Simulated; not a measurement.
# CeCl, PBE: a self-consistent calculation at fixed positions

Program: an electronic-structure code (development build), plane waves with its own PAW datasets. The cell is a known structure type with other elements put in, then strained and with its atoms displaced. It was generated, and needn't be a real material.

## Input

Lengths are in Å, energies in eV and positions fractional. Keys for the starting density, mixing and convergence are left out.

```yaml
crystal:
  lattice:
    - [3.716659, -0.043149, 0.013781]
    - [-0.043149, 3.755966, 0.028893]
    - [0.013781, 0.028893, 3.749177]
  atoms:
    - { symbol: Ce, position: [0.997211, 0.006772, 0.011803] }
    - { symbol: Cl, position: [0.485447, 0.500629, 0.505235] }
kpoints:
  mp_grid: { grid: [5, 5, 5], shift: [0.5, 0.5, 0.0] }
magnetization:
  spin_polarized: false
scf:
  occupations: { method: fermi_dirac }
  lower_state_search: "off"
hamiltonian:
  pseudopotentials: { kind: paw }
  xc: pbe
basis:
  ecutwfc: 420
```

## Result

- Free energy: -7657.1013 eV per cell, -3828.5506 eV per atom (its zero depends on the PAW datasets)
- Energy extrapolated to zero smearing: -7656.9327 eV per cell
- Valence electrons: 19
- k-points at the start of the run: 63
- Spin: not polarised

Electrons near each atom are the smooth valence density's integral over a sphere (radii in Å: Ce 1.40, Cl 1.28). The spheres may overlap, only waves up to 11 Å⁻¹ are summed, and the values aren't ionic charges.

| Atom | Electrons |
|---|---|
| Ce 1 | 9.40 |
| Cl 2 | 6.20 |

Long-wave Fourier components of the smooth valence density, as its integral over the cell times exp(-iG·r), in electrons:

| h k l | d, Å | Re | Im |
|---|---|---|---|
| 0 1 0 | 3.755 | 1.87 | -0.26 |
| 0 0 1 | 3.749 | 1.86 | -0.33 |
| 1 0 0 | 3.716 | 1.84 | -0.30 |
| 0 1 1 | 2.674 | 6.58 | -0.54 |
| 1 -1 0 | 2.672 | 6.58 | 0.50 |
| 1 0 1 | 2.649 | 6.47 | -0.04 |
| 0 1 -1 | 2.633 | 6.40 | 0.19 |
| 1 0 -1 | 2.629 | 6.34 | 0.68 |
| 1 1 0 | 2.611 | 6.28 | 0.16 |
| 1 -1 -1 | 2.182 | 0.25 | 0.04 |
| 1 -1 1 | 2.170 | 0.25 | -0.14 |
| 1 1 1 | 2.159 | 0.23 | -0.29 |
| 1 1 -1 | 2.127 | 0.22 | -0.11 |
| 0 2 0 | 1.877 | 2.41 | -0.12 |

This state isn't known to be the ground state.
